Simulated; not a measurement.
# Co2F4, PBE +U: a self-consistent calculation at fixed positions

Program: an electronic-structure code (development build), plane waves with its own PAW datasets. The cell is a known structure type with other elements put in, at an estimated volume. It was generated, and needn't be a real material.

## Input

Lengths are in Å, energies in eV and positions fractional. Keys for the starting density, mixing and convergence are left out.

```yaml
crystal:
  lattice:
    - [4.66915369, 0.0, 0.0]
    - [0.0, 4.66915369, 0.0]
    - [0.0, 0.0, 3.06927601]
  atoms:
    - { symbol: Co, position: [0.0, 0.0, 0.0], spin: 3.0 }
    - { symbol: Co, position: [0.5, 0.5, 0.5], spin: -3.0 }
    - { symbol: F, position: [0.304, 0.304, 0.0] }
    - { symbol: F, position: [0.696, 0.696, 0.0] }
    - { symbol: F, position: [0.804, 0.196, 0.5] }
    - { symbol: F, position: [0.196, 0.804, 0.5] }
kpoints:
  mp_grid: { grid: [4, 4, 6], shift: [0.5, 0.5, 0.0] }
magnetization:
  spin_polarized: true
scf:
  occupations: { method: fermi_dirac }
hamiltonian:
  pseudopotentials: { kind: paw }
  xc: pbe
  hubbard:
    sites: [{ species: Co, l: d, u_eff: 3.17 }]
    projectors: all-electron-ortho-atomic
basis:
  ecutwfc: 420
```

## Result

- Free energy: -13483.9196 eV per cell, -2247.3199 eV per atom (its zero depends on the PAW datasets)
- Energy extrapolated to zero smearing: -13483.9196 eV per cell
- Valence electrons: 62
- k-points at the start of the run: 24
- Spin: collinear
- Total spin moment of the cell: about 0.0 μB

Electrons near each atom are the smooth valence density's integral over a sphere (radii in Å: Co 1.39, F 0.96). The spheres may overlap, only waves up to 11 Å⁻¹ are summed, and the values aren't ionic charges. The spin moments are the program's own, from other spheres that don't overlap.

| Atom | Electrons | Spin moment, μB |
|---|---|---|
| Co 1 | 16.60 | 2.58 |
| Co 2 | 16.60 | -2.58 |
| F 3 | 6.76 | -0.03 |
| F 4 | 6.76 | -0.03 |
| F 5 | 6.76 | 0.03 |
| F 6 | 6.76 | 0.03 |

Long-wave Fourier components of the smooth valence density, as its integral over the cell times exp(-iG·r), in electrons:

| h k l | d, Å | Re | Im |
|---|---|---|---|
| 1 1 0 | 3.302 | 28.4 | 0.00 |
| 1 -1 0 | 3.302 | 28.4 | 0.00 |
| 0 1 1 | 2.565 | 16.2 | 0.00 |
| 0 1 -1 | 2.565 | 16.2 | 0.00 |
| 1 0 1 | 2.565 | 16.2 | 0.00 |
| 1 0 -1 | 2.565 | 16.2 | 0.00 |
| 0 2 0 | 2.335 | 7.23 | 0.00 |
| 2 0 0 | 2.335 | 7.23 | 0.00 |
| 1 1 1 | 2.248 | -15.9 | 0.00 |
| 1 1 -1 | 2.248 | -15.9 | 0.00 |
| 1 -1 1 | 2.248 | 15.9 | 0.00 |
| 1 -1 -1 | 2.248 | 15.9 | 0.00 |
| 1 2 0 | 2.088 | 9.91 | 0.00 |
| 1 -2 0 | 2.088 | -9.91 | 0.00 |

This state isn't known to be the ground state.
